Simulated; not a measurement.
# Sb2Ho2Mn2F2, PBE: a self-consistent calculation at fixed positions

Program: an electronic-structure code (development build), plane waves with its own PAW datasets. The cell is a known structure type with other elements put in, at an estimated volume. It was generated, and needn't be a real material.

## Input

Lengths are in Å, energies in eV and positions fractional. Keys for the starting density, mixing and convergence are left out.

```yaml
crystal:
  lattice:
    - [4.186818, 0.0, 0.0]
    - [0.0, 4.186818, 0.0]
    - [0.0, 0.0, 9.161581]
  atoms:
    - { symbol: Sb, position: [0.0, 0.5, 0.31903] }
    - { symbol: Sb, position: [0.5, 0.0, 0.68097] }
    - { symbol: Ho, position: [0.5, 0.0, 0.13954] }
    - { symbol: Ho, position: [0.0, 0.5, 0.86046] }
    - { symbol: Mn, position: [0.0, 0.0, 0.5] }
    - { symbol: Mn, position: [0.5, 0.5, 0.5] }
    - { symbol: F, position: [0.5, 0.5, 0.0] }
    - { symbol: F, position: [0.0, 0.0, 0.0] }
kpoints:
  mp_grid: { grid: [4, 4, 2], shift: [0.0, 0.0, 0.5] }
magnetization:
  spin_polarized: false
scf:
  occupations: { method: fermi_dirac }
  lower_state_search: "off"
hamiltonian:
  pseudopotentials: { kind: paw }
  xc: pbe
basis:
  ecutwfc: 420
```

## Result

- Free energy: -45023.1827 eV per cell, -5627.8978 eV per atom (its zero depends on the PAW datasets)
- Energy extrapolated to zero smearing: -45022.3341 eV per cell
- Valence electrons: 116
- k-points at the start of the run: 6
- Spin: not polarised

Electrons near each atom are the smooth valence density's integral over a sphere (radii in Å: Sb 1.40, Ho 1.40, Mn 1.40, F 0.96). The spheres may overlap, only waves up to 11 Å⁻¹ are summed, and the values aren't ionic charges.

| Atom | Electrons |
|---|---|
| Sb 1 | 13.28 |
| Sb 2 | 13.28 |
| Ho 3 | 18.87 |
| Ho 4 | 18.87 |
| Mn 5 | 14.35 |
| Mn 6 | 14.35 |
| F 7 | 6.72 |
| F 8 | 6.72 |

Long-wave Fourier components of the smooth valence density, as its integral over the cell times exp(-iG·r), in electrons:

| h k l | d, Å | Re | Im |
|---|---|---|---|
| 0 0 1 | 9.162 | -1.70 | 0.00 |
| 0 0 2 | 4.581 | 16.6 | 0.00 |
| 0 1 1 | 3.808 | 0.00 | -4.78 |
| 0 1 -1 | 3.808 | 0.00 | 4.78 |
| 1 0 1 | 3.808 | 0.00 | 4.78 |
| 1 0 -1 | 3.808 | 0.00 | -4.78 |
| 0 1 2 | 3.090 | 0.00 | -41.1 |
| 0 1 -2 | 3.090 | 0.00 | 41.1 |
| 1 0 2 | 3.090 | 0.00 | 41.1 |
| 1 0 -2 | 3.090 | 0.00 | -41.1 |
| 0 0 3 | 3.054 | -16.6 | 0.00 |
| 1 1 0 | 2.961 | -13.1 | 0.00 |
| 1 -1 0 | 2.961 | -13.1 | 0.00 |
| 1 1 1 | 2.817 | -19.0 | 0.00 |

This state isn't known to be the ground state.
